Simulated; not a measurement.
# Ni2Ir2O6, HSE06: a self-consistent calculation at fixed positions

Program: an electronic-structure code (development build), plane waves with its own PAW datasets. The cell is a known structure type with other elements put in, at an estimated volume. It was generated, and needn't be a real material.

## Input

Lengths are in Å, energies in eV and positions fractional. Keys for the starting density, mixing and convergence are left out.

```yaml
crystal:
  lattice:
    - [2.519931, 4.364641, 0.0]
    - [-2.519931, 4.364641, 0.0]
    - [0.0, -2.909761, 4.604561]
  atoms:
    - { symbol: Ni, position: [0.3506, 0.3506, 0.0518] }
    - { symbol: Ni, position: [0.6494, 0.6494, 0.9482] }
    - { symbol: Ir, position: [0.1445, 0.1445, 0.4335] }
    - { symbol: Ir, position: [0.8555, 0.8555, 0.5665] }
    - { symbol: O, position: [0.5606, 0.9482, 0.7365] }
    - { symbol: O, position: [0.2277, 0.5606, 0.7365] }
    - { symbol: O, position: [0.9482, 0.2277, 0.7365] }
    - { symbol: O, position: [0.4394, 0.0518, 0.2635] }
    - { symbol: O, position: [0.7723, 0.4394, 0.2635] }
    - { symbol: O, position: [0.0518, 0.7723, 0.2635] }
kpoints:
  mp_grid: { grid: [3, 3, 2], shift: [0, 0, 0] }
magnetization:
  spin_polarized: false
scf:
  occupations: { method: gaussian, width: 0.0274 }
hamiltonian:
  pseudopotentials: { kind: paw }
  xc: hse06
basis:
  ecutwfc: 420
```

## Result

The hybrid ran on the mesh above. Its free energy and density were then corrected to a 4×4×4 mesh, by adding the change that a PBE run showed between the two meshes.

- Free energy: -38941.1628 eV per cell, -3894.1163 eV per atom (its zero depends on the PAW datasets)
- Valence electrons: 106
- k-points at the start of the run: 10
- Spin: not polarised

Electrons near each atom are the smooth valence density's integral over a sphere (radii in Å: Ni 1.38, Ir 1.40, O 0.95). The spheres may overlap, only waves up to 11 Å⁻¹ are summed, and the values aren't ionic charges.

| Atom | Electrons |
|---|---|
| Ni 1 | 17.61 |
| Ni 2 | 17.61 |
| Ir 3 | 16.95 |
| Ir 4 | 16.95 |
| O 5 | 5.80 |
| O 6 | 5.81 |
| O 7 | 5.80 |
| O 8 | 5.80 |
| O 9 | 5.81 |
| O 10 | 5.80 |

Long-wave Fourier components of the smooth valence density, as its integral over the cell times exp(-iG·r), in electrons:

| h k l | d, Å | Re | Im |
|---|---|---|---|
| 0 0 1 | 4.605 | 3.01 | 0.00 |
| 0 1 0 | 4.162 | -1.03 | 0.00 |
| 1 0 0 | 4.162 | -1.05 | 0.00 |
| 1 1 -1 | 4.162 | -1.02 | 0.00 |
| 0 1 -1 | 3.690 | -17.5 | 0.00 |
| 1 0 -1 | 3.690 | -17.5 | 0.00 |
| 1 1 0 | 3.690 | -17.5 | 0.00 |
| 0 1 1 | 2.708 | -34.2 | 0.00 |
| 1 0 1 | 2.708 | -34.2 | 0.00 |
| 1 1 -2 | 2.708 | -34.1 | 0.00 |
| 1 2 -1 | 2.520 | 29.7 | 0.00 |
| 1 -1 0 | 2.520 | 29.8 | 0.00 |
| 2 1 -1 | 2.520 | 29.9 | 0.00 |
| 1 1 1 | 2.334 | -2.84 | 0.00 |

This state isn't known to be the ground state.
